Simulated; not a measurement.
# Br4Tl2, r2SCAN with spin-orbit coupling: a self-consistent calculation at fixed positions

Program: an electronic-structure code (development build), plane waves with its own PAW datasets. The cell is a known structure type with other elements put in, at an estimated volume. It was generated, and needn't be a real material.

## Input

Lengths are in Å, energies in eV and positions fractional. Keys for the starting density, mixing and convergence are left out.

```yaml
crystal:
  lattice:
    - [0.0, 0.0, 6.034511]
    - [6.062816, 0.0, 0.0]
    - [3.031408, 5.663818, -3.017255]
  atoms:
    - { symbol: Br, position: [0.11501, 0.09919, 0.23002] }
    - { symbol: Br, position: [0.88499, 0.90081, 0.76998] }
    - { symbol: Br, position: [0.38499, 0.32921, 0.76998] }
    - { symbol: Br, position: [0.61501, 0.67079, 0.23002] }
    - { symbol: Tl, position: [0.25, 0.0, 0.0] }
    - { symbol: Tl, position: [0.75, 0.0, 0.0] }
kpoints:
  mp_grid: { grid: [4, 4, 3], shift: [0.5, 0.5, 0.5] }
magnetization:
  noncollinear: true
  spin_orbit: true
scf:
  occupations: { method: fermi_dirac, width: 0.0198 }
hamiltonian:
  pseudopotentials: { kind: paw_fr }
  xc: r2scan
total_charge: -2
basis:
  ecutwfc: 500
```

## Result

- Free energy: -33991.1296 eV per cell, -5665.1883 eV per atom (its zero depends on the PAW datasets)
- Energy extrapolated to zero smearing: -33991.1296 eV per cell
- Valence electrons: 56
- k-points at the start of the run: 24
- Spin: spinor wavefunctions, with every site's spin moment under 0.01 μB

Electrons near each atom are the smooth valence density's integral over a sphere (radii in Å: Br 1.40, Tl 1.40). The spheres may overlap, only waves up to 11 Å⁻¹ are summed, and the values aren't ionic charges.

| Atom | Electrons |
|---|---|
| Br 1 | 6.54 |
| Br 2 | 6.54 |
| Br 3 | 6.54 |
| Br 4 | 6.54 |
| Tl 5 | 12.14 |
| Tl 6 | 12.14 |

Long-wave Fourier components of the smooth valence density, as its integral over the cell times exp(-iG·r), in electrons:

| h k l | d, Å | Re | Im |
|---|---|---|---|
| 0 0 1 | 5.664 | 23.9 | 0.00 |
| 0 1 0 | 5.345 | 24.3 | 0.00 |
| 0 1 1 | 5.345 | 24.3 | 0.00 |
| 1 1 1 | 3.413 | -13.9 | 0.00 |
| 1 -1 0 | 3.413 | 13.9 | 0.00 |
| 1 -1 -2 | 3.413 | -13.9 | 0.00 |
| 1 1 -1 | 3.413 | 13.9 | 0.00 |
| 0 1 2 | 3.205 | 13.3 | 0.00 |
| 0 1 -1 | 3.205 | 13.3 | 0.00 |
| 0 2 1 | 3.031 | 3.42 | 0.00 |
| 2 0 -1 | 3.017 | -2.35 | 0.00 |
| 0 0 2 | 2.832 | 3.06 | 0.00 |
| 0 2 0 | 2.673 | 11.2 | 0.00 |
| 0 2 2 | 2.673 | 11.2 | 0.00 |

This state isn't known to be the ground state.
